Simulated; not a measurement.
# Cs2Y2Cd2Se6, PBEsol: a self-consistent calculation at fixed positions

Program: an electronic-structure code (development build), plane waves with its own PAW datasets. The cell is a known structure type with other elements put in, at an estimated volume, with no exact symmetry. It was generated, and needn't be a real material.

## Input

Lengths are in Å, energies in eV and positions fractional. Keys for the starting density, mixing and convergence are left out.

```yaml
crystal:
  lattice:
    - [4.11602763, -0.02679419, 0.01380876]
    - [2.1080137, -7.79138291, 0.00807862]
    - [-0.03604554, 0.00164263, -10.78549348]
  atoms:
    - { symbol: Cs, position: [0.769598, 0.525683, 0.767606] }
    - { symbol: Cs, position: [0.241, 0.47792, 0.258763] }
    - { symbol: "Y", position: [0.967342, 0.982232, 0.99529] }
    - { symbol: "Y", position: [0.015915, 0.989718, 0.473718] }
    - { symbol: Cd, position: [0.524673, 0.088983, 0.769451] }
    - { symbol: Cd, position: [0.53832, 0.882083, 0.241789] }
    - { symbol: Se, position: [0.422579, 0.236831, 0.952243] }
    - { symbol: Se, position: [0.562717, 0.765529, 0.454533] }
    - { symbol: Se, position: [0.657595, 0.727554, 0.059963] }
    - { symbol: Se, position: [0.355458, 0.238232, 0.552662] }
    - { symbol: Se, position: [0.027338, 0.860771, 0.752896] }
    - { symbol: Se, position: [0.954639, 0.118496, 0.23643] }
kpoints:
  mp_grid: { grid: [5, 3, 2], shift: [0.0, 0.0, 0.5] }
magnetization:
  spin_polarized: false
scf:
  occupations: { method: fermi_dirac, width: 0.0284 }
  lower_state_search: "off"
hamiltonian:
  pseudopotentials: { kind: paw }
  xc: pbesol
basis:
  ecutwfc: 420
```

## Result

- Free energy: -67689.3325 eV per cell, -5640.7777 eV per atom (its zero depends on the PAW datasets)
- Energy extrapolated to zero smearing: -67689.3325 eV per cell
- Valence electrons: 176
- k-points at the start of the run: 15
- Spin: not polarised

Electrons near each atom are the smooth valence density's integral over a sphere (radii in Å: Cs 1.40, Y 1.40, Cd 1.40, Se 1.40). The spheres may overlap, only waves up to 11 Å⁻¹ are summed, and the values aren't ionic charges.

| Atom | Electrons |
|---|---|
| Cs 1 | 6.72 |
| Cs 2 | 6.69 |
| Y 3 | 8.93 |
| Y 4 | 8.95 |
| Cd 5 | 19.10 |
| Cd 6 | 19.06 |
| Se 7 | 15.26 |
| Se 8 | 15.23 |
| Se 9 | 15.22 |
| Se 10 | 15.03 |
| Se 11 | 15.19 |
| Se 12 | 15.13 |

Long-wave Fourier components of the smooth valence density, as its integral over the cell times exp(-iG·r), in electrons:

| h k l | d, Å | Re | Im |
|---|---|---|---|
| 0 0 1 | 10.785 | 5.18 | -1.88 |
| 0 1 0 | 7.777 | 56.2 | 5.70 |
| 0 1 -1 | 6.309 | -16.8 | -1.60 |
| 0 1 1 | 6.308 | 17.3 | -0.67 |
| 0 0 2 | 5.393 | -13.0 | 3.01 |
| 0 1 -2 | 4.432 | -19.8 | -7.38 |
| 0 1 2 | 4.431 | -15.5 | 0.49 |
| 1 1 0 | 3.992 | -26.4 | 5.51 |
| 1 0 0 | 3.966 | -29.4 | 7.78 |
| 0 2 0 | 3.889 | -20.7 | -1.49 |
| 1 1 -1 | 3.751 | 32.9 | 9.70 |
| 1 1 1 | 3.736 | -34.8 | 7.29 |
| 1 0 -1 | 3.730 | -8.11 | 12.6 |
| 1 0 1 | 3.715 | 8.32 | 11.9 |

This state isn't known to be the ground state.
